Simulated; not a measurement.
# Zr2Cl8, r2SCAN: a self-consistent calculation at fixed positions

Program: an electronic-structure code (development build), plane waves with its own PAW datasets. The cell is a known structure type with other elements put in, at an estimated volume. It was generated, and needn't be a real material.

## Input

Lengths are in Å, energies in eV and positions fractional. Keys for the starting density, mixing and convergence are left out.

```yaml
crystal:
  lattice:
    - [6.279002, 0.0, 0.0]
    - [0.0, 7.321036, 0.0]
    - [-2.008288, 0.0, 5.815991]
  atoms:
    - { symbol: Zr, position: [0.5, 0.33737, 0.25] }
    - { symbol: Zr, position: [0.5, 0.66263, 0.75] }
    - { symbol: Cl, position: [0.2742, 0.6063, 0.0029] }
    - { symbol: Cl, position: [0.7258, 0.6063, 0.4971] }
    - { symbol: Cl, position: [0.7258, 0.3937, 0.9971] }
    - { symbol: Cl, position: [0.2742, 0.3937, 0.5029] }
    - { symbol: Cl, position: [0.2443, 0.1375, 0.0233] }
    - { symbol: Cl, position: [0.7557, 0.1375, 0.4767] }
    - { symbol: Cl, position: [0.7557, 0.8625, 0.9767] }
    - { symbol: Cl, position: [0.2443, 0.8625, 0.5233] }
kpoints:
  mp_grid: { grid: [3, 3, 3], shift: [0.5, 0.0, 0.0] }
magnetization:
  spin_polarized: false
scf:
  occupations: { method: fermi_dirac }
  lower_state_search: "off"
hamiltonian:
  pseudopotentials: { kind: paw }
  xc: r2scan
basis:
  ecutwfc: 500
```

## Result

- Free energy: -17079.0036 eV per cell, -1707.9004 eV per atom (its zero depends on the PAW datasets)
- Energy extrapolated to zero smearing: -17079.0036 eV per cell
- Valence electrons: 80
- k-points at the start of the run: 10
- Spin: not polarised

Electrons near each atom are the smooth valence density's integral over a sphere (radii in Å: Zr 1.40, Cl 1.28). The spheres may overlap, only waves up to 11 Å⁻¹ are summed, and the values aren't ionic charges.

| Atom | Electrons |
|---|---|
| Zr 1 | 10.14 |
| Zr 2 | 10.14 |
| Cl 3 | 6.30 |
| Cl 4 | 6.30 |
| Cl 5 | 6.30 |
| Cl 6 | 6.30 |
| Cl 7 | 6.28 |
| Cl 8 | 6.28 |
| Cl 9 | 6.28 |
| Cl 10 | 6.28 |

Long-wave Fourier components of the smooth valence density, as its integral over the cell times exp(-iG·r), in electrons:

| h k l | d, Å | Re | Im |
|---|---|---|---|
| 0 1 0 | 7.321 | -13.9 | 0.00 |
| 1 0 0 | 5.935 | -21.7 | 0.00 |
| 1 1 0 | 4.610 | 11.6 | 0.00 |
| 1 -1 0 | 4.610 | 11.6 | 0.00 |
| 0 1 1 | 4.554 | -16.1 | 0.00 |
| 0 1 -1 | 4.554 | 16.1 | 0.00 |
| 1 1 -1 | 4.163 | -16.0 | 0.00 |
| 1 -1 -1 | 4.163 | 16.0 | 0.00 |
| 0 2 0 | 3.660 | -5.25 | 0.00 |
| 1 1 1 | 3.236 | 8.29 | 0.00 |
| 1 -1 1 | 3.236 | -8.29 | 0.00 |
| 1 2 0 | 3.116 | 4.86 | 0.00 |
| 1 -2 0 | 3.116 | 4.86 | 0.00 |
| 0 2 1 | 3.098 | 8.24 | 0.00 |

This state isn't known to be the ground state.
